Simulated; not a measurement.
# HfCl6Pb2, r2SCAN0: a self-consistent calculation at fixed positions

Program: an electronic-structure code (development build), plane waves with its own PAW datasets. The cell is a known structure type with other elements put in, at an estimated volume. It was generated, and needn't be a real material.

## Input

Lengths are in Å, energies in eV and positions fractional. Keys for the starting density, mixing and convergence are left out.

```yaml
crystal:
  lattice:
    - [6.932741, 0.0, 0.0]
    - [-3.466371, 6.00393, 0.0]
    - [0.0, 0.0, 5.441987]
  atoms:
    - { symbol: Hf, position: [0.0, 0.0, 0.0] }
    - { symbol: Cl, position: [0.167, 0.833, 0.206] }
    - { symbol: Cl, position: [0.167, 0.334, 0.206] }
    - { symbol: Cl, position: [0.666, 0.833, 0.206] }
    - { symbol: Cl, position: [0.833, 0.167, 0.794] }
    - { symbol: Cl, position: [0.334, 0.167, 0.794] }
    - { symbol: Cl, position: [0.833, 0.666, 0.794] }
    - { symbol: Pb, position: [0.3333, 0.6667, 0.691] }
    - { symbol: Pb, position: [0.6667, 0.3333, 0.309] }
kpoints:
  mp_grid: { grid: [2, 2, 2], shift: [0, 0, 0] }
magnetization:
  spin_polarized: false
scf:
  occupations: { method: fermi_dirac }
hamiltonian:
  pseudopotentials: { kind: paw }
  xc: r2scan0
basis:
  ecutwfc: 500
```

## Result

The hybrid ran on the mesh above. Its free energy and density were then corrected to a 3×3×4 mesh, by adding the change that an r2SCAN run showed between the two meshes.

- Free energy: -46074.9609 eV per cell, -5119.4401 eV per atom (its zero depends on the PAW datasets)
- Valence electrons: 96
- k-points at the start of the run: 6
- Spin: not polarised

Electrons near each atom are the smooth valence density's integral over a sphere (radii in Å: Hf 1.40, Cl 1.28, Pb 1.40). The spheres may overlap, only waves up to 11 Å⁻¹ are summed, and the values aren't ionic charges.

| Atom | Electrons |
|---|---|
| Hf 1 | 24.55 |
| Cl 2 | 6.36 |
| Cl 3 | 6.36 |
| Cl 4 | 6.36 |
| Cl 5 | 6.36 |
| Cl 6 | 6.36 |
| Cl 7 | 6.36 |
| Pb 8 | 11.71 |
| Pb 9 | 11.71 |

Long-wave Fourier components of the smooth valence density, as its integral over the cell times exp(-iG·r), in electrons:

| h k l | d, Å | Re | Im |
|---|---|---|---|
| 1 -1 0 | 6.004 | 17.3 | 0.00 |
| 0 1 0 | 6.004 | 17.3 | 0.00 |
| 1 0 0 | 6.004 | 17.3 | 0.00 |
| 0 0 1 | 5.442 | 23.7 | 0.00 |
| 1 -1 1 | 4.032 | 17.7 | 0.00 |
| 1 -1 -1 | 4.032 | 32.1 | 0.00 |
| 0 1 1 | 4.032 | 17.7 | 0.00 |
| 0 1 -1 | 4.032 | 32.1 | 0.00 |
| 1 0 1 | 4.032 | 32.1 | 0.00 |
| 1 0 -1 | 4.032 | 17.7 | 0.00 |
| 1 -2 0 | 3.466 | 27.1 | 0.00 |
| 2 -1 0 | 3.466 | 27.1 | 0.00 |
| 1 1 0 | 3.466 | 27.2 | 0.00 |
| 2 -2 0 | 3.002 | -0.62 | 0.00 |

This state isn't known to be the ground state.
